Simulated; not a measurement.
# P14Si2, r2SCAN: a self-consistent calculation at fixed positions

Program: an electronic-structure code (development build), plane waves with its own PAW datasets. The cell is a slab in vacuum. It was generated, and needn't be a real material.

## Input

Lengths are in Å, energies in eV and positions fractional. Keys for the starting density, mixing and convergence are left out.

```yaml
crystal:
  lattice:
    - [9.518899, 0.0, 0.0]
    - [1.946614, -5.741951, 0.0]
    - [0.0, 0.0, 21.75215759]
  atoms:
    - { symbol: P, position: [0.43804, 0.784275, 0.59221791] }
    - { symbol: P, position: [0.445837, 0.77525, 0.39076583] }
    - { symbol: P, position: [0.121868, 0.43516, 0.39109819] }
    - { symbol: P, position: [0.770496, 0.105484, 0.60923417] }
    - { symbol: P, position: [0.199514, 0.872506, 0.54195881] }
    - { symbol: P, position: [0.692486, 0.651853, 0.44094737] }
    - { symbol: P, position: [0.646582, 0.876474, 0.54089805] }
    - { symbol: P, position: [0.223861, 0.103143, 0.44529248] }
    - { symbol: P, position: [0.238702, 0.67388, 0.44062073] }
    - { symbol: P, position: [0.645796, 0.46229, 0.54685267] }
    - { symbol: Si, position: [0.892182, 0.030962, 0.44697549] }
    - { symbol: Si, position: [0.006458, 0.483784, 0.5395033] }
    - { symbol: P, position: [0.367973, 0.513133, 0.53804404] }
    - { symbol: P, position: [0.5272, 0.412914, 0.45158926] }
    - { symbol: P, position: [0.529878, 0.039796, 0.44705225] }
    - { symbol: P, position: [0.365215, 0.106705, 0.53355929] }
kpoints:
  mp_grid: { grid: [2, 3, 1], shift: [0.0, 0.0, 0.0] }
magnetization:
  spin_polarized: false
scf:
  occupations: { method: gaussian, width: 0.0201 }
  lower_state_search: "off"
hamiltonian:
  pseudopotentials: { kind: paw }
  xc: r2scan
efield:
  axis: 3
  dipole_correction: true
  amplitude: 0.208
basis:
  ecutwfc: 500
```

## Result

- Free energy: -11886.5536 eV per cell, -742.9096 eV per atom (its zero depends on the PAW datasets)
- Energy extrapolated to zero smearing: -11886.5507 eV per cell
- Valence electrons: 78
- k-points at the start of the run: 4
- Spin: not polarised

Electrons near each atom are the smooth valence density's integral over a sphere (radii in Å: P 1.39, Si 1.40). The spheres may overlap, only waves up to 11 Å⁻¹ are summed, and the values aren't ionic charges.

| Atom | Electrons |
|---|---|
| P 1 | 4.68 |
| P 2 | 4.43 |
| P 3 | 4.29 |
| P 4 | 4.01 |
| P 5 | 4.56 |
| P 6 | 4.40 |
| P 7 | 4.45 |
| P 8 | 4.53 |
| P 9 | 4.49 |
| P 10 | 4.42 |
| Si 11 | 2.48 |
| Si 12 | 2.48 |
| P 13 | 4.82 |
| P 14 | 4.72 |
| P 15 | 4.81 |
| P 16 | 4.78 |

Long-wave Fourier components of the smooth valence density, as its integral over the cell times exp(-iG·r), in electrons:

| h k l | d, Å | Re | Im |
|---|---|---|---|
| 0 0 1 | 21.752 | -69.6 | -2.97 |
| 0 0 2 | 10.876 | 48.3 | 4.39 |
| 1 0 0 | 9.015 | -17.6 | -6.62 |
| 1 0 1 | 8.328 | 11.5 | 5.31 |
| 1 0 -1 | 8.328 | 20.4 | 6.84 |
| 0 0 3 | 7.251 | -23.0 | -3.69 |
| 1 0 2 | 6.941 | -5.57 | -3.37 |
| 1 0 -2 | 6.941 | -17.9 | -5.93 |
| 1 1 0 | 5.752 | 1.26 | -5.37 |
| 0 1 0 | 5.742 | 1.24 | 6.33 |
| 1 0 3 | 5.650 | 2.07 | 1.46 |
| 1 0 -3 | 5.650 | 10.9 | 4.25 |
| 1 1 1 | 5.560 | -1.91 | 7.96 |
| 1 1 -1 | 5.560 | -0.22 | 1.24 |

This state isn't known to be the ground state.
